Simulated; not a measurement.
# Cu2La2Se2O2, r2SCAN +U: a self-consistent calculation at fixed positions

Program: an electronic-structure code (development build), plane waves with its own PAW datasets. The cell is strained, with displaced atoms. It was generated, and needn't be a real material.

## Input

Lengths are in Å, energies in eV and positions fractional. Keys for the starting density, mixing and convergence are left out.

```yaml
crystal:
  lattice:
    - [4.104741, -0.12797, -0.092513]
    - [-0.12797, 4.07327, -0.093283]
    - [-0.200112, -0.201779, 8.456676]
  atoms:
    - { symbol: Cu, position: [0.255643, 0.747089, 0.497627] }
    - { symbol: Cu, position: [0.754847, 0.27093, 0.491675] }
    - { symbol: La, position: [0.262331, 0.225317, 0.138579] }
    - { symbol: La, position: [0.752138, 0.763547, 0.864064] }
    - { symbol: Se, position: [0.247351, 0.256192, 0.674802] }
    - { symbol: Se, position: [0.763147, 0.740402, 0.322377] }
    - { symbol: O, position: [0.242771, 0.761037, 0.990397] }
    - { symbol: O, position: [0.735286, 0.251071, 0.996438] }
kpoints:
  mp_grid: { grid: [5, 5, 2], shift: [0.0, 0.0, 0.5] }
magnetization:
  spin_polarized: true
scf:
  occupations: { method: fermi_dirac }
hamiltonian:
  pseudopotentials: { kind: paw }
  xc: r2scan
  hubbard:
    projectors: all-electron-ortho-atomic
    sites: [{ species: Cu, l: d, u_eff: 5.37 }]
basis:
  ecutwfc: 500
```

## Result

- Free energy: -37896.5854 eV per cell, -4737.0732 eV per atom (its zero depends on the PAW datasets)
- Energy extrapolated to zero smearing: -37896.5854 eV per cell
- Valence electrons: 104
- k-points at the start of the run: 25
- Spin: collinear, with every site's spin moment under 0.01 μB

Electrons near each atom are the smooth valence density's integral over a sphere (radii in Å: Cu 1.40, La 1.40, Se 1.40, O 0.95). The spheres may overlap, only waves up to 11 Å⁻¹ are summed, and the values aren't ionic charges.

| Atom | Electrons |
|---|---|
| Cu 1 | 18.55 |
| Cu 2 | 18.55 |
| La 3 | 8.30 |
| La 4 | 8.35 |
| Se 5 | 15.22 |
| Se 6 | 15.25 |
| O 7 | 5.79 |
| O 8 | 5.77 |

Long-wave Fourier components of the smooth valence density, as its integral over the cell times exp(-iG·r), in electrons:

| h k l | d, Å | Re | Im |
|---|---|---|---|
| 0 0 1 | 8.443 | -26.1 | -0.94 |
| 0 0 2 | 4.221 | 25.9 | 2.86 |
| 1 0 0 | 4.095 | 0.55 | -0.03 |
| 0 1 0 | 4.064 | -1.95 | 0.16 |
| 1 0 -1 | 3.757 | -15.5 | 0.70 |
| 0 1 -1 | 3.734 | -8.96 | 0.06 |
| 1 0 1 | 3.616 | 13.6 | -0.05 |
| 0 1 1 | 3.594 | 17.1 | 0.23 |
| 1 0 -2 | 3.013 | 25.4 | -1.18 |
| 0 1 -2 | 3.002 | 23.3 | 0.59 |
| 1 -1 0 | 2.982 | -8.70 | -3.25 |
| 1 0 2 | 2.871 | -25.9 | 0.69 |
| 0 1 2 | 2.858 | -24.8 | -0.61 |
| 0 0 3 | 2.814 | -5.17 | -1.08 |

This state isn't known to be the ground state.
